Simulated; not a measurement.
# Pr3Ir9, PBE: a self-consistent calculation at fixed positions

Program: an electronic-structure code (development build), plane waves with its own PAW datasets. The cell is a known structure type with other elements put in, at an estimated volume. It was generated, and needn't be a real material.

## Input

Lengths are in Å, energies in eV and positions fractional. Keys for the starting density, mixing and convergence are left out.

```yaml
crystal:
  lattice:
    - [5.350808, 0.0, 0.0]
    - [-2.675404, 4.633937, 0.0]
    - [0.0, -3.089287, 8.667763]
  atoms:
    - { symbol: Pr, position: [0.14, 0.28, 0.42] }
    - { symbol: Pr, position: [0.86, 0.72, 0.58] }
    - { symbol: Pr, position: [0.0, 0.0, 0.0] }
    - { symbol: Ir, position: [0.5, 0.0, 0.5] }
    - { symbol: Ir, position: [0.335, 0.67, 0.005] }
    - { symbol: Ir, position: [0.665, 0.33, 0.995] }
    - { symbol: Ir, position: [0.582, 0.664, 0.246] }
    - { symbol: Ir, position: [0.582, 0.164, 0.246] }
    - { symbol: Ir, position: [0.082, 0.664, 0.246] }
    - { symbol: Ir, position: [0.418, 0.336, 0.754] }
    - { symbol: Ir, position: [0.918, 0.336, 0.754] }
    - { symbol: Ir, position: [0.418, 0.836, 0.754] }
kpoints:
  mp_grid: { grid: [4, 4, 2], shift: [0.0, 0.5, 0.0] }
magnetization:
  spin_polarized: false
scf:
  occupations: { method: fermi_dirac }
  lower_state_search: "off"
hamiltonian:
  pseudopotentials: { kind: paw }
  xc: pbe
basis:
  ecutwfc: 420
```

## Result

- Free energy: -128227.3710 eV per cell, -10685.6143 eV per atom (its zero depends on the PAW datasets)
- Energy extrapolated to zero smearing: -128226.8353 eV per cell
- Valence electrons: 192
- k-points at the start of the run: 12
- Spin: not polarised

Electrons near each atom are the smooth valence density's integral over a sphere (radii in Å: Pr 1.40, Ir 1.40). The spheres may overlap, only waves up to 11 Å⁻¹ are summed, and the values aren't ionic charges.

| Atom | Electrons |
|---|---|
| Pr 1 | 10.52 |
| Pr 2 | 10.52 |
| Pr 3 | 10.44 |
| Ir 4 | 16.09 |
| Ir 5 | 16.15 |
| Ir 6 | 16.15 |
| Ir 7 | 16.15 |
| Ir 8 | 16.15 |
| Ir 9 | 16.15 |
| Ir 10 | 16.15 |
| Ir 11 | 16.15 |
| Ir 12 | 16.15 |

Long-wave Fourier components of the smooth valence density, as its integral over the cell times exp(-iG·r), in electrons:

| h k l | d, Å | Re | Im |
|---|---|---|---|
| 0 0 1 | 8.668 | 9.50 | 0.00 |
| 0 1 -1 | 4.562 | -30.2 | 0.00 |
| 1 0 0 | 4.562 | -30.2 | 0.00 |
| 1 -1 0 | 4.562 | -30.2 | 0.00 |
| 0 1 0 | 4.365 | -7.66 | 0.00 |
| 1 0 -1 | 4.365 | -7.66 | 0.00 |
| 1 -1 1 | 4.365 | -7.66 | 0.00 |
| 0 0 2 | 4.334 | -21.5 | 0.00 |
| 0 1 -2 | 3.773 | 4.08 | 0.00 |
| 1 0 1 | 3.773 | 4.09 | 0.00 |
| 1 -1 -1 | 3.773 | 4.09 | 0.00 |
| 0 1 1 | 3.460 | 0.02 | 0.00 |
| 1 0 -2 | 3.460 | 0.02 | 0.00 |
| 1 -1 2 | 3.460 | 0.02 | 0.00 |

This state isn't known to be the ground state.
